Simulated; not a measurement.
# MgLuSnPd, HSE06: a self-consistent calculation at fixed positions

Program: an electronic-structure code (development build), plane waves with its own PAW datasets. The cell is a known structure type with other elements put in, then strained and with its atoms displaced. It was generated, and needn't be a real material.

## Input

Lengths are in Å, energies in eV and positions fractional. Keys for the starting density, mixing and convergence are left out.

```yaml
crystal:
  lattice:
    - [0.008774, 3.296284, 3.289114]
    - [3.303344, 0.003545, 3.294343]
    - [3.299266, 3.297435, 0.007623]
  atoms:
    - { symbol: Mg, position: [0.491606, 0.489418, 0.506839], spin: 0.0 }
    - { symbol: Lu, position: [0.728212, 0.767583, 0.762181], spin: 0.0 }
    - { symbol: Sn, position: [0.983726, 0.01672, 0.013188], spin: 0.0 }
    - { symbol: Pd, position: [0.286644, 0.220406, 0.249287], spin: 1.0 }
kpoints:
  mp_grid: { grid: [3, 3, 3], shift: [0, 0, 0] }
magnetization:
  spin_polarized: true
scf:
  occupations: { method: gaussian, width: 0.0837 }
hamiltonian:
  pseudopotentials: { kind: paw }
  xc: hse06
basis:
  ecutwfc: 420
```

## Result

The hybrid ran on the mesh above. Its free energy and density were then corrected to a 5×5×5 mesh, by adding the change that a PBE run showed between the two meshes.

- Free energy: -29661.4094 eV per cell, -7415.3523 eV per atom (its zero depends on the PAW datasets)
- Valence electrons: 67
- k-points at the start of the run: 14
- Spin: collinear
- Total spin moment of the cell: about 0.2 μB

Electrons near each atom are the smooth valence density's integral over a sphere (radii in Å: Mg 1.40, Lu 1.40, Sn 1.40, Pd 1.40). The spheres may overlap, only waves up to 11 Å⁻¹ are summed, and the values aren't ionic charges. The spin moments are the program's own, from other spheres that don't overlap.

| Atom | Electrons | Spin moment, μB |
|---|---|---|
| Mg 1 | 9.23 | 0.02 |
| Lu 2 | 23.14 | 0.04 |
| Sn 3 | 12.57 | 0.01 |
| Pd 4 | 17.45 | 0.06 |

Long-wave Fourier components of the smooth valence density, as its integral over the cell times exp(-iG·r), in electrons:

| h k l | d, Å | Re | Im |
|---|---|---|---|
| 1 1 1 | 3.810 | 1.51 | -7.10 |
| 0 1 0 | 3.805 | 6.60 | 4.25 |
| 0 0 1 | 3.799 | 3.46 | 5.14 |
| 1 0 0 | 3.797 | -3.91 | 6.41 |
| 0 1 1 | 3.297 | -14.0 | -0.49 |
| 1 0 1 | 3.295 | -14.1 | 1.97 |
| 1 1 0 | 3.288 | -14.4 | 0.94 |
| 1 2 1 | 2.333 | 35.6 | -1.27 |
| 1 1 2 | 2.332 | 35.9 | -2.99 |
| 1 -1 0 | 2.329 | 34.6 | 1.04 |
| 2 1 1 | 2.328 | 35.6 | -0.28 |
| 0 1 -1 | 2.327 | 35.8 | 1.70 |
| 1 0 -1 | 2.324 | 35.2 | 2.67 |
| 1 2 2 | 1.990 | 3.29 | 3.01 |

This state isn't known to be the ground state.
